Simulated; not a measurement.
# Li4C2O6, r2SCAN: a self-consistent calculation at fixed positions

Program: an electronic-structure code (development build), plane waves with its own PAW datasets. The cell matches entry 9009642 of the Crystallography Open Database, at 0.997 times its volume per atom.

## Input

Lengths are in Å, energies in eV and positions fractional. Keys for the starting density, mixing and convergence are left out.

```yaml
crystal:
  lattice:
    - [4.171451, 2.483861, 0.0]
    - [4.171451, -2.483861, 0.0]
    - [2.581087, 0.0, -5.617623]
  atoms:
    - { symbol: Li, position: [0.6398, 0.7512, 0.1688] }
    - { symbol: Li, position: [0.2488, 0.3602, 0.3312] }
    - { symbol: Li, position: [0.3602, 0.2488, 0.8312] }
    - { symbol: Li, position: [0.7512, 0.6398, 0.6688] }
    - { symbol: C, position: [0.0676, 0.9324, 0.75] }
    - { symbol: C, position: [0.9324, 0.0676, 0.25] }
    - { symbol: O, position: [0.3231, 0.6769, 0.75] }
    - { symbol: O, position: [0.6769, 0.3231, 0.25] }
    - { symbol: O, position: [0.0834, 0.2102, 0.6864] }
    - { symbol: O, position: [0.7898, 0.9166, 0.8136] }
    - { symbol: O, position: [0.9166, 0.7898, 0.3136] }
    - { symbol: O, position: [0.2102, 0.0834, 0.1864] }
kpoints:
  mp_grid: { grid: [4, 4, 3], shift: [0.5, 0.5, 0.5] }
magnetization:
  spin_polarized: false
scf:
  occupations: { method: fermi_dirac }
  lower_state_search: "off"
hamiltonian:
  pseudopotentials: { kind: paw }
  xc: r2scan
basis:
  ecutwfc: 500
```

## Result

- Free energy: -4744.0505 eV per cell, -395.3375 eV per atom (its zero depends on the PAW datasets)
- Energy extrapolated to zero smearing: -4744.0505 eV per cell
- Valence electrons: 56
- k-points at the start of the run: 16
- Spin: not polarised

Electrons near each atom are the smooth valence density's integral over a sphere (radii in Å: Li 1.40, C 1.06, O 0.95). The spheres may overlap, only waves up to 11 Å⁻¹ are summed, and the values aren't ionic charges.

| Atom | Electrons |
|---|---|
| Li 1 | 3.66 |
| Li 2 | 3.66 |
| Li 3 | 3.66 |
| Li 4 | 3.66 |
| C 5 | 5.95 |
| C 6 | 5.95 |
| O 7 | 6.03 |
| O 8 | 6.03 |
| O 9 | 6.01 |
| O 10 | 6.01 |
| O 11 | 6.01 |
| O 12 | 6.01 |

Long-wave Fourier components of the smooth valence density, as its integral over the cell times exp(-iG·r), in electrons:

| h k l | d, Å | Re | Im |
|---|---|---|---|
| 0 1 0 | 4.155 | 8.99 | 0.00 |
| 1 0 0 | 4.155 | 8.99 | 0.00 |
| 1 1 0 | 3.791 | 2.97 | 0.00 |
| 0 1 1 | 3.780 | -2.14 | 0.00 |
| 1 0 1 | 3.780 | 2.14 | 0.00 |
| 0 1 -1 | 3.026 | 8.43 | 0.00 |
| 1 0 -1 | 3.026 | -8.43 | 0.00 |
| 1 1 2 | 2.912 | -22.7 | 0.00 |
| 0 0 2 | 2.809 | -28.3 | 0.00 |
| 0 1 2 | 2.622 | -7.99 | 0.00 |
| 1 0 2 | 2.622 | -7.99 | 0.00 |
| 1 -1 0 | 2.484 | 13.4 | 0.00 |
| 1 2 1 | 2.425 | -14.7 | 0.00 |
| 2 1 1 | 2.425 | 14.7 | 0.00 |

This state isn't known to be the ground state.
